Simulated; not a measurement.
# Co2F4, PBE +U: a self-consistent calculation at fixed positions

Program: an electronic-structure code (development build), plane waves with its own PAW datasets. The cell is a known structure type with other elements put in, at an estimated volume. It was generated, and needn't be a real material.

## Input

Lengths are in Å, energies in eV and positions fractional. Keys for the starting density, mixing and convergence are left out.

```yaml
crystal:
  lattice:
    - [4.94001504, 0.0, 0.0]
    - [0.0, 4.94001504, 0.0]
    - [0.0, 0.0, 3.24732717]
  atoms:
    - { symbol: Co, position: [0.0, 0.0, 0.0], spin: 3.0 }
    - { symbol: Co, position: [0.5, 0.5, 0.5], spin: -3.0 }
    - { symbol: F, position: [0.304, 0.304, 0.0] }
    - { symbol: F, position: [0.696, 0.696, 0.0] }
    - { symbol: F, position: [0.804, 0.196, 0.5] }
    - { symbol: F, position: [0.196, 0.804, 0.5] }
kpoints:
  mp_grid: { grid: [4, 4, 6], shift: [0.0, 0.0, 0.5] }
magnetization:
  spin_polarized: true
scf:
  occupations: { method: gaussian, width: 0.0118 }
hamiltonian:
  pseudopotentials: { kind: paw }
  xc: pbe
  hubbard:
    sites: [{ species: Co, l: d, u_eff: 1.39 }]
    projectors: all-electron-ortho-atomic
basis:
  ecutwfc: 420
```

## Result

- Free energy: -13484.4443 eV per cell, -2247.4074 eV per atom (its zero depends on the PAW datasets)
- Energy extrapolated to zero smearing: -13484.4443 eV per cell
- Valence electrons: 62
- k-points at the start of the run: 21
- Spin: collinear
- Total spin moment of the cell: about 0.0 μB

Electrons near each atom are the smooth valence density's integral over a sphere (radii in Å: Co 1.39, F 0.96). The spheres may overlap, only waves up to 11 Å⁻¹ are summed, and the values aren't ionic charges. The spin moments are the program's own, from other spheres that don't overlap.

| Atom | Electrons | Spin moment, μB |
|---|---|---|
| Co 1 | 16.04 | 2.61 |
| Co 2 | 16.04 | -2.61 |
| F 3 | 6.70 | -0.03 |
| F 4 | 6.70 | -0.03 |
| F 5 | 6.70 | 0.03 |
| F 6 | 6.70 | 0.03 |

Long-wave Fourier components of the smooth valence density, as its integral over the cell times exp(-iG·r), in electrons:

| h k l | d, Å | Re | Im |
|---|---|---|---|
| 1 1 0 | 3.493 | 29.0 | 0.00 |
| 1 -1 0 | 3.493 | 29.0 | 0.00 |
| 0 1 1 | 2.713 | 16.6 | 0.00 |
| 0 1 -1 | 2.713 | 16.6 | 0.00 |
| 1 0 1 | 2.713 | 16.6 | 0.00 |
| 1 0 -1 | 2.713 | 16.6 | 0.00 |
| 0 2 0 | 2.470 | 7.36 | 0.00 |
| 2 0 0 | 2.470 | 7.36 | 0.00 |
| 1 1 1 | 2.378 | -16.7 | 0.00 |
| 1 1 -1 | 2.378 | -16.7 | 0.00 |
| 1 -1 1 | 2.378 | 16.7 | 0.00 |
| 1 -1 -1 | 2.378 | 16.7 | 0.00 |
| 1 2 0 | 2.209 | 10.4 | 0.00 |
| 1 -2 0 | 2.209 | -10.4 | 0.00 |

This state isn't known to be the ground state.
